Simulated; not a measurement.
# CoGeFe2, a composed functional: a self-consistent calculation at fixed positions

Program: an electronic-structure code (development build), plane waves with its own PAW datasets. The cell is a known structure type with other elements put in, at an estimated volume. It was generated, and needn't be a real material.

## Input

Lengths are in Å, energies in eV and positions fractional. Keys for the starting density, mixing and convergence are left out.

```yaml
crystal:
  lattice:
    - [0.0, 2.931678, 2.931678]
    - [2.931678, 0.0, 2.931678]
    - [2.931678, 2.931678, 0.0]
  atoms:
    - { symbol: Co, position: [0.5, 0.5, 0.5] }
    - { symbol: Ge, position: [0.0, 0.0, 0.0] }
    - { symbol: Fe, position: [0.25, 0.25, 0.25] }
    - { symbol: Fe, position: [0.75, 0.75, 0.75] }
kpoints:
  mp_grid: { grid: [3, 3, 3], shift: [0, 0, 0] }
magnetization:
  spin_polarized: false
scf:
  occupations: { method: fermi_dirac }
hamiltonian:
  pseudopotentials: { kind: paw }
  xc:
    exchange: pbe
    correlation: pbe
    exx: [{ coeff: 0.173, omega: 0.632 }, { coeff: 0.081 }]
basis:
  ecutwfc: 420
```

## Result

The hybrid ran on the mesh above. Its free energy and density were then corrected to a 5×5×5 mesh, by adding the change that a PBE run showed between the two meshes.

- Free energy: -18376.2419 eV per cell, -4594.0605 eV per atom (its zero depends on the PAW datasets)
- Valence electrons: 63
- k-points at the start of the run: 4
- Spin: not polarised

Electrons near each atom are the smooth valence density's integral over a sphere (radii in Å: Co 1.39, Ge 1.40, Fe 1.40). The spheres may overlap, only waves up to 11 Å⁻¹ are summed, and the values aren't ionic charges.

| Atom | Electrons |
|---|---|
| Co 1 | 16.82 |
| Ge 2 | 13.27 |
| Fe 3 | 16.01 |
| Fe 4 | 16.01 |

Long-wave Fourier components of the smooth valence density, as the integral over the cell of the density times exp(-iG·r), in electrons:

| h k l | d, Å | Re | Im |
|---|---|---|---|
| 0 0 1 | 3.385 | -3.06 | 0.00 |
| 0 1 0 | 3.385 | -3.06 | 0.00 |
| 1 0 0 | 3.385 | -3.06 | 0.00 |
| 1 1 1 | 3.385 | -3.06 | 0.00 |
| 0 1 1 | 2.932 | -0.63 | 0.00 |
| 1 0 1 | 2.932 | -0.63 | 0.00 |
| 1 1 0 | 2.932 | -0.63 | 0.00 |
| 1 2 1 | 2.073 | 34.6 | 0.00 |
| 2 1 1 | 2.073 | 34.6 | 0.00 |
| 0 1 -1 | 2.073 | 34.6 | 0.00 |
| 1 0 -1 | 2.073 | 34.6 | 0.00 |
| 1 1 2 | 2.073 | 34.6 | 0.00 |
| 1 -1 0 | 2.073 | 34.6 | 0.00 |
| 0 1 2 | 1.768 | -1.97 | 0.00 |

This state isn't known to be the ground state. Spin polarisation was switched off, and a magnetic state may lie much lower.
